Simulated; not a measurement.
# NH3, r2SCAN: a self-consistent calculation at fixed positions

Program: an electronic-structure code (development build), plane waves with its own PAW datasets. The system is an isolated atom, molecule or cluster in a periodic box.

## Input

Lengths are in Å, energies in eV and positions fractional. Keys for the starting density, mixing and convergence are left out.

```yaml
crystal:
  lattice:
    - [9.467133, 0.0, 0.0]
    - [0.0, 8.684718, 0.0]
    - [0.0, 0.0, 9.220412]
  atoms:
    - { symbol: "N", position: [0.484206602, 0.453456482, 0.50350757] }
    - { symbol: H, position: [0.493178635, 0.546543518, 0.572888748] }
    - { symbol: H, position: [0.415980406, 0.465404239, 0.427111252] }
    - { symbol: H, position: [0.584019594, 0.454505172, 0.458707574] }
kpoints:
  mp_grid: { grid: [1, 1, 1], shift: [0.0, 0.0, 0.0] }
magnetization:
  spin_polarized: false
scf:
  occupations: { method: fixed }
  lower_state_search: "off"
hamiltonian:
  pseudopotentials: { kind: paw }
  xc: r2scan
basis:
  ecutwfc: 500
```

## Result

- Free energy: -433.5078 eV per cell, -108.3770 eV per atom (its zero depends on the PAW datasets)
- Valence electrons: 8
- k-points at the start of the run: 1
- Spin: not polarised

Electrons near each atom are the smooth valence density's integral over a sphere (radii in Å: N 1.02, H 0.66). The spheres may overlap, only waves up to 11 Å⁻¹ are summed, and the values aren't ionic charges.

| Atom | Electrons |
|---|---|
| N 1 | 5.48 |
| H 2 | 0.93 |
| H 3 | 1.07 |
| H 4 | 0.94 |

Long-wave Fourier components of the smooth valence density, as its integral over the cell times exp(-iG·r), in electrons:

| h k l | d, Å | Re | Im |
|---|---|---|---|
| 1 0 0 | 9.467 | -7.43 | -0.56 |
| 0 0 1 | 9.220 | -7.44 | -0.05 |
| 0 1 0 | 8.685 | -7.22 | -1.72 |
| 1 0 1 | 6.605 | 6.90 | 0.50 |
| 1 0 -1 | 6.605 | 6.94 | 0.52 |
| 1 1 0 | 6.400 | 6.59 | 2.10 |
| 1 -1 0 | 6.400 | 6.83 | -1.08 |
| 0 1 1 | 6.322 | 6.61 | 1.69 |
| 0 1 -1 | 6.322 | 6.83 | 1.56 |
| 1 1 1 | 5.258 | -6.03 | -1.98 |
| 1 1 -1 | 5.258 | -6.26 | -1.96 |
| 1 -1 1 | 5.258 | -6.44 | 1.04 |
| 1 -1 -1 | 5.258 | -6.30 | 1.06 |
| 2 0 0 | 4.734 | 5.97 | 0.97 |

This state isn't known to be the ground state.
